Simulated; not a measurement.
# CaSnB2O6, PBE: a self-consistent calculation at fixed positions

Program: an electronic-structure code (development build), plane waves with its own PAW datasets. The cell is strained, with displaced atoms. It was generated, and needn't be a real material.

## Input

Lengths are in Å, energies in eV and positions fractional. Keys for the starting density, mixing and convergence are left out.

```yaml
crystal:
  lattice:
    - [2.506535, 4.330277, 0.015781]
    - [-2.454747, 4.300378, 0.034304]
    - [-2.492447, 1.455394, 5.420624]
  atoms:
    - { symbol: Ca, position: [0.017076, 0.982728, 0.015151] }
    - { symbol: Sn, position: [0.495942, 0.993024, 0.514245] }
    - { symbol: B, position: [0.238296, 0.524178, 0.716446] }
    - { symbol: B, position: [0.775897, 0.468962, 0.285485] }
    - { symbol: O, position: [0.51293, 0.222389, 0.726734] }
    - { symbol: O, position: [0.271728, 0.809797, 0.737617] }
    - { symbol: O, position: [0.933991, 0.570977, 0.711692] }
    - { symbol: O, position: [0.506516, 0.766211, 0.274832] }
    - { symbol: O, position: [0.740185, 0.175466, 0.289578] }
    - { symbol: O, position: [0.039905, 0.46066, 0.261058] }
kpoints:
  mp_grid: { grid: [4, 5, 4], shift: [0.0, 0.0, 0.0] }
magnetization:
  spin_polarized: false
scf:
  occupations: { method: fermi_dirac }
  lower_state_search: "off"
hamiltonian:
  pseudopotentials: { kind: paw }
  xc: pbe
basis:
  ecutwfc: 420
```

## Result

- Free energy: -11565.6854 eV per cell, -1156.5685 eV per atom (its zero depends on the PAW datasets)
- Energy extrapolated to zero smearing: -11565.6854 eV per cell
- Valence electrons: 66
- k-points at the start of the run: 42
- Spin: not polarised

Electrons near each atom are the smooth valence density's integral over a sphere (radii in Å: Ca 1.40, Sn 1.40, B 1.15, O 0.95). The spheres may overlap, only waves up to 11 Å⁻¹ are summed, and the values aren't ionic charges.

| Atom | Electrons |
|---|---|
| Ca 1 | 8.49 |
| Sn 2 | 12.65 |
| B 3 | 4.39 |
| B 4 | 5.04 |
| O 5 | 5.85 |
| O 6 | 5.79 |
| O 7 | 5.88 |
| O 8 | 5.87 |
| O 9 | 5.77 |
| O 10 | 5.93 |

Long-wave Fourier components of the smooth valence density, as the integral over the cell of the density times exp(-iG·r), in electrons:

| h k l | d, Å | Re | Im |
|---|---|---|---|
| 0 0 1 | 5.403 | -9.43 | 0.20 |
| 1 0 0 | 4.177 | -4.22 | 0.53 |
| 1 1 0 | 4.157 | -5.34 | -0.41 |
| 0 1 1 | 4.150 | -4.83 | 1.30 |
| 1 1 1 | 3.827 | 8.23 | -0.61 |
| 1 0 -1 | 3.816 | 6.64 | 0.51 |
| 0 1 0 | 3.764 | 9.02 | 2.26 |
| 0 1 2 | 2.960 | 19.8 | -0.87 |
| 1 0 1 | 2.955 | 21.3 | -3.59 |
| 1 1 -1 | 2.937 | 20.2 | 0.87 |
| 0 0 2 | 2.701 | -13.3 | -2.20 |
| 1 1 2 | 2.607 | 1.67 | 2.23 |
| 1 0 -2 | 2.595 | 1.44 | -0.29 |
| 0 1 -1 | 2.568 | 0.87 | -0.11 |

This state isn't known to be the ground state.
